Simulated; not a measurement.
# F4S4Hg6, a composed functional: a self-consistent calculation at fixed positions

Program: an electronic-structure code (development build), plane waves with its own PAW datasets. The cell is strained, with displaced atoms. It was generated, and needn't be a real material.

## Input

Lengths are in Å, energies in eV and positions fractional. Keys for the starting density, mixing and convergence are left out.

```yaml
crystal:
  lattice:
    - [-3.873502, 3.958266, 3.969857]
    - [3.950594, -3.886185, 3.974868]
    - [3.962581, 3.975263, -3.897776]
  atoms:
    - { symbol: F, position: [0.040539, 0.087515, 0.0839] }
    - { symbol: F, position: [0.530669, 0.050538, 0.44425] }
    - { symbol: F, position: [0.44931, 0.519652, 0.068052] }
    - { symbol: F, position: [0.018809, 0.422898, 0.481382] }
    - { symbol: S, position: [0.564246, 0.570896, 0.575816] }
    - { symbol: S, position: [0.516304, 0.988493, 0.939768] }
    - { symbol: S, position: [0.909923, 0.528433, 0.99346] }
    - { symbol: S, position: [0.008435, 0.946801, 0.496189] }
    - { symbol: Hg, position: [0.245633, 0.592911, 0.307983] }
    - { symbol: Hg, position: [0.750084, 0.907458, 0.155085] }
    - { symbol: Hg, position: [0.33674, 0.282769, 0.575019] }
    - { symbol: Hg, position: [0.170496, 0.725364, 0.928433] }
    - { symbol: Hg, position: [0.592027, 0.341876, 0.262638] }
    - { symbol: Hg, position: [0.899612, 0.176572, 0.722006] }
kpoints:
  mp_grid: { grid: [3, 3, 3], shift: [0.0, 0.5, 0.0] }
magnetization:
  spin_polarized: false
scf:
  occupations: { method: fermi_dirac }
  lower_state_search: "off"
hamiltonian:
  pseudopotentials: { kind: paw }
  xc: { exchange: { rpbe: 0.25, rpw86: 0.75 }, correlation: vwn5 }
basis:
  ecutwfc: 420
```

## Result

- Free energy: -90850.3315 eV per cell, -6489.3094 eV per atom (its zero depends on the PAW datasets)
- Energy extrapolated to zero smearing: -90850.3315 eV per cell
- Valence electrons: 172
- k-points at the start of the run: 14
- Spin: not polarised

Electrons near each atom are the smooth valence density's integral over a sphere (radii in Å: F 0.96, S 1.32, Hg 1.40). The spheres may overlap, only waves up to 11 Å⁻¹ are summed, and the values aren't ionic charges.

| Atom | Electrons |
|---|---|
| F 1 | 6.70 |
| F 2 | 6.71 |
| F 3 | 6.71 |
| F 4 | 6.69 |
| S 5 | 5.89 |
| S 6 | 5.70 |
| S 7 | 5.73 |
| S 8 | 5.65 |
| Hg 9 | 18.62 |
| Hg 10 | 18.93 |
| Hg 11 | 18.91 |
| Hg 12 | 18.83 |
| Hg 13 | 18.67 |
| Hg 14 | 18.66 |

Long-wave Fourier components of the smooth valence density, as its integral over the cell times exp(-iG·r), in electrons:

| h k l | d, Å | Re | Im |
|---|---|---|---|
| 0 0 1 | 5.664 | -1.54 | -20.3 |
| 1 0 0 | 5.663 | -0.81 | -8.89 |
| 0 1 0 | 5.659 | -8.01 | -13.8 |
| 0 1 -1 | 5.563 | -2.88 | 22.9 |
| 1 0 -1 | 5.552 | 3.72 | -13.6 |
| 1 -1 0 | 5.540 | -1.99 | 20.3 |
| 1 1 -1 | 3.971 | -10.0 | 2.67 |
| 1 -1 1 | 3.966 | -10.3 | -1.62 |
| 1 -1 -1 | 3.955 | -7.79 | 5.08 |
| 1 1 0 | 3.293 | 22.9 | 34.3 |
| 1 0 1 | 3.292 | 16.0 | 27.2 |
| 0 1 1 | 3.288 | 19.7 | 39.5 |
| 0 1 -2 | 3.232 | 21.8 | 25.6 |
| 0 2 -1 | 3.229 | -14.0 | 22.2 |

This state isn't known to be the ground state.
